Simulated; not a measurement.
# Se2CrK, HSE06: a self-consistent calculation at fixed positions

Program: an electronic-structure code (development build), plane waves with its own PAW datasets. The cell is strained, with displaced atoms. It was generated, and needn't be a real material.

## Input

Lengths are in Å, energies in eV and positions fractional. Keys for the starting density, mixing and convergence are left out.

```yaml
crystal:
  lattice:
    - [0.007598, 3.810688, -0.039229]
    - [3.264987, -1.898763, 0.014989]
    - [-1.073846, 1.979442, -7.229998]
  atoms:
    - { symbol: Se, position: [0.777199, 0.732072, 0.201137] }
    - { symbol: Se, position: [0.138328, 0.186278, 0.808836] }
    - { symbol: Cr, position: [0.468966, 0.01798, 0.031397], spin: 3.0 }
    - { symbol: K, position: [0.936356, 0.490062, 0.489185] }
kpoints:
  mp_grid: { grid: [6, 6, 3], shift: [0, 0, 0] }
magnetization:
  spin_polarized: true
scf:
  occupations: { method: fermi_dirac }
hamiltonian:
  pseudopotentials: { kind: paw }
  xc: hse06
basis:
  ecutwfc: 420
```

## Result

- Free energy: -15860.0163 eV per cell, -3965.0041 eV per atom (its zero depends on the PAW datasets)
- Energy extrapolated to zero smearing: -15860.0159 eV per cell
- Valence electrons: 55
- k-points at the start of the run: 56
- Spin: collinear
- Total spin moment of the cell: about 3.0 μB

Electrons near each atom are the smooth valence density's integral over a sphere (radii in Å: Se 1.40, Cr 1.40, K 1.40). The spheres may overlap, only waves up to 11 Å⁻¹ are summed, and the values aren't ionic charges. The spin moments are the program's own, from other spheres that don't overlap.

| Atom | Electrons | Spin moment, μB |
|---|---|---|
| Se 1 | 15.27 | -0.11 |
| Se 2 | 15.08 | -0.16 |
| Cr 3 | 13.11 | 3.00 |
| K 4 | 7.92 | -0.01 |

Long-wave Fourier components of the smooth valence density, as its integral over the cell times exp(-iG·r), in electrons:

| h k l | d, Å | Re | Im |
|---|---|---|---|
| 0 0 1 | 7.211 | 14.6 | -3.31 |
| 0 0 2 | 3.605 | -3.71 | -1.96 |
| 1 -1 1 | 3.257 | -3.69 | 1.01 |
| 1 0 0 | 3.250 | 4.78 | 2.80 |
| 0 1 0 | 3.233 | 7.46 | -0.56 |
| 1 0 1 | 3.171 | 7.59 | 2.86 |
| 1 -1 0 | 3.130 | 7.47 | -4.46 |
| 0 1 -1 | 3.126 | -4.32 | -4.88 |
| 1 -1 2 | 2.829 | -32.6 | -0.35 |
| 0 1 1 | 2.801 | 33.1 | 2.41 |
| 1 0 -1 | 2.791 | -26.9 | -9.27 |
| 1 0 2 | 2.648 | 0.09 | 4.92 |
| 0 1 -2 | 2.604 | -9.92 | -1.91 |
| 1 -1 -1 | 2.596 | 8.43 | -2.45 |

This state isn't known to be the ground state.
